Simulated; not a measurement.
# Ba2FeTeO6, LDA +U: a self-consistent calculation at fixed positions

Program: an electronic-structure code (development build), plane waves with its own PAW datasets. The cell is a known structure type with other elements put in, at an estimated volume. It was generated, and needn't be a real material.

## Input

Lengths are in Å, energies in eV and positions fractional. Keys for the starting density, mixing and convergence are left out.

```yaml
crystal:
  lattice:
    - [0.0, 4.09573051, 4.09573051]
    - [4.09573051, 0.0, 4.09573051]
    - [4.09573051, 4.09573051, 0.0]
  atoms:
    - { symbol: Ba, position: [0.25, 0.25, 0.25] }
    - { symbol: Ba, position: [0.75, 0.75, 0.75] }
    - { symbol: Fe, position: [0.0, 0.0, 0.0] }
    - { symbol: Te, position: [0.5, 0.5, 0.5] }
    - { symbol: O, position: [0.73535, 0.26465, 0.26465] }
    - { symbol: O, position: [0.26465, 0.73535, 0.26465] }
    - { symbol: O, position: [0.26465, 0.73535, 0.73535] }
    - { symbol: O, position: [0.73535, 0.26465, 0.73535] }
    - { symbol: O, position: [0.26465, 0.26465, 0.73535] }
    - { symbol: O, position: [0.73535, 0.73535, 0.26465] }
kpoints:
  mp_grid: { grid: [4, 4, 4], shift: [0.0, 0.0, 0.0] }
magnetization:
  spin_polarized: true
scf:
  occupations: { method: fermi_dirac, width: 0.0304 }
hamiltonian:
  pseudopotentials: { kind: paw }
  xc: lda
  hubbard:
    projectors: all-electron-ortho-atomic
    sites: [{ species: Fe, l: d, u: 6.18, j: 0.71 }]
basis:
  ecutwfc: 420
```

## Result

- Free energy: -26140.8314 eV per cell, -2614.0831 eV per atom (its zero depends on the PAW datasets)
- Energy extrapolated to zero smearing: -26140.8314 eV per cell
- Valence electrons: 88
- k-points at the start of the run: 36 (the crystal's symmetry wasn't imposed)
- Spin: collinear
- Total spin moment of the cell: about 4.0 μB

Electrons near each atom are the smooth valence density's integral over a sphere (radii in Å: Ba 1.40, Fe 1.40, Te 1.40, O 0.95). The spheres may overlap, only waves up to 11 Å⁻¹ are summed, and the values aren't ionic charges. The spin moments are the program's own, from other spheres that don't overlap.

| Atom | Electrons | Spin moment, μB |
|---|---|---|
| Ba 1 | 7.38 | 0.00 |
| Ba 2 | 7.38 | 0.00 |
| Fe 3 | 15.20 | 3.48 |
| Te 4 | 15.41 | 0.01 |
| O 5 | 5.71 | 0.02 |
| O 6 | 5.71 | 0.02 |
| O 7 | 5.71 | 0.02 |
| O 8 | 5.71 | 0.02 |
| O 9 | 5.71 | 0.04 |
| O 10 | 5.71 | 0.04 |

Eigenvalues of the Hubbard occupation matrices (spin up; spin down):

- Fe 3 3d: 0.99 0.99 1.00 1.00 1.00; 0.04 0.04 0.07 0.10 0.99

Long-wave Fourier components of the smooth valence density, as its integral over the cell times exp(-iG·r), in electrons:

| h k l | d, Å | Re | Im |
|---|---|---|---|
| 0 0 1 | 4.729 | -1.68 | 0.00 |
| 0 1 0 | 4.729 | -1.68 | 0.00 |
| 1 0 0 | 4.729 | -1.67 | 0.00 |
| 1 1 1 | 4.729 | -1.67 | 0.00 |
| 0 1 1 | 4.096 | 24.0 | 0.00 |
| 1 0 1 | 4.096 | 24.0 | 0.00 |
| 1 1 0 | 4.096 | 24.1 | 0.00 |
| 0 1 -1 | 2.896 | 17.8 | 0.00 |
| 1 0 -1 | 2.896 | 17.8 | 0.00 |
| 1 1 2 | 2.896 | 17.7 | 0.00 |
| 1 2 1 | 2.896 | 17.8 | 0.00 |
| 1 -1 0 | 2.896 | 17.7 | 0.00 |
| 2 1 1 | 2.896 | 17.8 | 0.00 |
| 0 1 2 | 2.470 | 2.99 | 0.00 |

This state isn't known to be the ground state.
